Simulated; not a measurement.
# Mn12Zr, r2SCAN: a self-consistent calculation at fixed positions

Program: an electronic-structure code (development build), plane waves with its own PAW datasets. The cell is a known structure type with other elements put in, at an estimated volume. It was generated, and needn't be a real material.

## Input

Lengths are in Å, energies in eV and positions fractional. Keys for the starting density, mixing and convergence are left out.

```yaml
crystal:
  lattice:
    - [0.0, 0.0, 4.854788]
    - [4.285944, -4.285944, 2.427394]
    - [4.285944, 4.285944, -2.427394]
  atoms:
    - { symbol: Mn, position: [0.5, 0.777, 0.777] }
    - { symbol: Mn, position: [0.277, 0.223, 0.777] }
    - { symbol: Mn, position: [0.5, 0.223, 0.223] }
    - { symbol: Mn, position: [0.723, 0.777, 0.223] }
    - { symbol: Zr, position: [0.0, 0.0, 0.0] }
    - { symbol: Mn, position: [0.5, 0.0, 0.5] }
    - { symbol: Mn, position: [0.5, 0.5, 0.0] }
    - { symbol: Mn, position: [0.0, 0.0, 0.5] }
    - { symbol: Mn, position: [0.0, 0.5, 0.0] }
    - { symbol: Mn, position: [0.0, 0.361, 0.361] }
    - { symbol: Mn, position: [0.361, 0.639, 0.361] }
    - { symbol: Mn, position: [0.0, 0.639, 0.639] }
    - { symbol: Mn, position: [0.639, 0.361, 0.639] }
kpoints:
  mp_grid: { grid: [4, 3, 3], shift: [0.0, 0.0, 0.0] }
magnetization:
  spin_polarized: false
scf:
  occupations: { method: fermi_dirac }
  lower_state_search: "off"
hamiltonian:
  pseudopotentials: { kind: paw }
  xc: r2scan
basis:
  ecutwfc: 500
```

## Result

- Free energy: -51034.7805 eV per cell, -3925.7523 eV per atom (its zero depends on the PAW datasets)
- Energy extrapolated to zero smearing: -51034.4265 eV per cell
- Valence electrons: 192
- k-points at the start of the run: 14
- Spin: not polarised

Electrons near each atom are the smooth valence density's integral over a sphere (radii in Å: Mn 1.40, Zr 1.40). The spheres may overlap, only waves up to 11 Å⁻¹ are summed, and the values aren't ionic charges.

| Atom | Electrons |
|---|---|
| Mn 1 | 14.74 |
| Mn 2 | 14.74 |
| Mn 3 | 14.74 |
| Mn 4 | 14.74 |
| Zr 5 | 9.75 |
| Mn 6 | 14.91 |
| Mn 7 | 14.91 |
| Mn 8 | 14.91 |
| Mn 9 | 14.91 |
| Mn 10 | 14.61 |
| Mn 11 | 14.61 |
| Mn 12 | 14.61 |
| Mn 13 | 14.61 |

Long-wave Fourier components of the smooth valence density, as its integral over the cell times exp(-iG·r), in electrons:

| h k l | d, Å | Re | Im |
|---|---|---|---|
| 0 0 1 | 6.061 | -15.9 | 0.00 |
| 0 1 0 | 6.061 | -15.9 | 0.00 |
| 0 1 1 | 4.286 | -19.5 | 0.00 |
| 0 1 -1 | 4.286 | -19.5 | 0.00 |
| 1 0 0 | 4.224 | -11.9 | 0.00 |
| 1 0 -1 | 4.224 | -11.9 | 0.00 |
| 1 1 0 | 4.224 | -11.9 | 0.00 |
| 1 1 -1 | 4.224 | -11.9 | 0.00 |
| 0 0 2 | 3.031 | 0.97 | 0.00 |
| 0 2 0 | 3.031 | 0.97 | 0.00 |
| 1 0 1 | 3.009 | 4.96 | 0.00 |
| 1 0 -2 | 3.009 | 4.96 | 0.00 |
| 1 1 1 | 3.009 | 4.96 | 0.00 |
| 1 1 -2 | 3.009 | 4.96 | 0.00 |

This state isn't known to be the ground state.
